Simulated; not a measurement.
# NTm3Li, PBE: a self-consistent calculation at fixed positions

Program: an electronic-structure code (development build), plane waves with its own PAW datasets. The cell is a known structure type with other elements put in, at an estimated volume. It was generated, and needn't be a real material.

## Input

Lengths are in Å, energies in eV and positions fractional. Keys for the starting density, mixing and convergence are left out.

```yaml
crystal:
  lattice:
    - [4.50122194, 0.0, 0.0]
    - [0.0, 4.50122194, 0.0]
    - [0.0, 0.0, 4.50122194]
  atoms:
    - { symbol: "N", position: [0.5, 0.5, 0.5] }
    - { symbol: Tm, position: [0.5, 0.5, 0.0] }
    - { symbol: Tm, position: [0.0, 0.5, 0.5] }
    - { symbol: Tm, position: [0.5, 0.0, 0.5] }
    - { symbol: Li, position: [0.0, 0.0, 0.0] }
kpoints:
  mp_grid: { grid: [4, 4, 4], shift: [0.0, 0.0, 0.0] }
magnetization:
  spin_polarized: true
scf:
  occupations: { method: fermi_dirac }
hamiltonian:
  pseudopotentials: { kind: paw }
  xc: pbe
basis:
  ecutwfc: 420
```

## Result

- Free energy: -39324.8730 eV per cell, -7864.9746 eV per atom (its zero depends on the PAW datasets)
- Energy extrapolated to zero smearing: -39324.5897 eV per cell
- Valence electrons: 77
- k-points at the start of the run: 10
- Spin: collinear
- Total spin moment of the cell: about 4.1 μB

Electrons near each atom are the smooth valence density's integral over a sphere (radii in Å: N 1.02, Tm 1.40, Li 1.40). The spheres may overlap, only waves up to 11 Å⁻¹ are summed, and the values aren't ionic charges. The spin moments are the program's own, from other spheres that don't overlap.

| Atom | Electrons | Spin moment, μB |
|---|---|---|
| N 1 | 5.11 | 0.09 |
| Tm 2 | 21.21 | 1.39 |
| Tm 3 | 21.21 | 1.39 |
| Tm 4 | 21.21 | 1.39 |
| Li 5 | 2.90 | -0.02 |

Long-wave Fourier components of the smooth valence density, as its integral over the cell times exp(-iG·r), in electrons:

| h k l | d, Å | Re | Im |
|---|---|---|---|
| 0 0 1 | 4.501 | -20.9 | 0.00 |
| 0 1 0 | 4.501 | -20.9 | 0.00 |
| 1 0 0 | 4.501 | -20.9 | 0.00 |
| 0 1 1 | 3.183 | -10.6 | 0.00 |
| 0 1 -1 | 3.183 | -10.6 | 0.00 |
| 1 0 1 | 3.183 | -10.6 | 0.00 |
| 1 0 -1 | 3.183 | -10.6 | 0.00 |
| 1 1 0 | 3.183 | -10.6 | 0.00 |
| 1 -1 0 | 3.183 | -10.6 | 0.00 |
| 1 1 1 | 2.599 | 41.7 | 0.00 |
| 1 1 -1 | 2.599 | 41.7 | 0.00 |
| 1 -1 1 | 2.599 | 41.7 | 0.00 |
| 1 -1 -1 | 2.599 | 41.7 | 0.00 |
| 0 0 2 | 2.251 | 43.0 | 0.00 |

This state isn't known to be the ground state. An open f shell has many self-consistent states, and a run often ends in a higher one.
